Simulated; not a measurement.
# S2C6, a composed functional: a self-consistent calculation at fixed positions

Program: an electronic-structure code (development build), plane waves with its own PAW datasets. The cell is a known structure type with other elements put in, at an estimated volume, with no exact symmetry. It was generated, and needn't be a real material.

## Input

Lengths are in Å, energies in eV and positions fractional. Keys for the starting density, mixing and convergence are left out.

```yaml
crystal:
  lattice:
    - [4.19495568, -0.0088431, -0.00143569]
    - [-0.0088431, 4.19274716, 0.0013837]
    - [-0.00143569, 0.0013837, 4.19358798]
  atoms:
    - { symbol: S, position: [0.996504, 0.979007, 0.01286] }
    - { symbol: S, position: [0.498331, 0.495278, 0.524858] }
    - { symbol: C, position: [0.254107, 0.010165, 0.491438] }
    - { symbol: C, position: [0.4878, 0.756869, 0.995409] }
    - { symbol: C, position: [0.754276, 0.0229, 0.488858] }
    - { symbol: C, position: [0.494101, 0.269243, 0.994323] }
    - { symbol: C, position: [0.994373, 0.493537, 0.734609] }
    - { symbol: C, position: [0.014578, 0.486124, 0.222328] }
kpoints:
  mp_grid: { grid: [4, 4, 4], shift: [0.5, 0.0, 0.5] }
magnetization:
  spin_polarized: false
scf:
  occupations: { method: fermi_dirac }
  lower_state_search: "off"
hamiltonian:
  pseudopotentials: { kind: paw }
  xc: { exchange: rpbe, correlation: lyp }
basis:
  ecutwfc: 420
```

## Result

- Free energy: -3294.9770 eV per cell, -411.8721 eV per atom (its zero depends on the PAW datasets)
- Energy extrapolated to zero smearing: -3294.9183 eV per cell
- Valence electrons: 36
- k-points at the start of the run: 32
- Spin: not polarised

Electrons near each atom are the smooth valence density's integral over a sphere (radii in Å: S 1.32, C 1.06). The spheres may overlap, only waves up to 11 Å⁻¹ are summed, and the values aren't ionic charges.

| Atom | Electrons |
|---|---|
| S 1 | 5.34 |
| S 2 | 5.36 |
| C 3 | 3.31 |
| C 4 | 3.33 |
| C 5 | 3.31 |
| C 6 | 3.32 |
| C 7 | 3.32 |
| C 8 | 3.31 |

Long-wave Fourier components of the smooth valence density, as its integral over the cell times exp(-iG·r), in electrons:

| h k l | d, Å | Re | Im |
|---|---|---|---|
| 1 0 0 | 4.195 | 0.00 | -0.44 |
| 0 0 1 | 4.194 | 0.27 | 0.14 |
| 0 1 0 | 4.193 | -0.26 | -0.55 |
| 1 -1 0 | 2.972 | 0.45 | 0.08 |
| 1 0 -1 | 2.967 | 0.84 | 0.47 |
| 0 1 1 | 2.966 | 0.10 | -0.04 |
| 1 0 1 | 2.965 | 0.41 | -0.88 |
| 0 1 -1 | 2.964 | 0.25 | 1.68 |
| 1 1 0 | 2.959 | 0.89 | 0.28 |
| 1 -1 -1 | 2.426 | -0.23 | -0.16 |
| 1 -1 1 | 2.424 | 0.38 | 0.02 |
| 1 1 -1 | 2.418 | -0.22 | 0.09 |
| 1 1 1 | 2.418 | 0.09 | 0.30 |
| 2 0 0 | 2.098 | 4.45 | 0.34 |

This state isn't known to be the ground state.
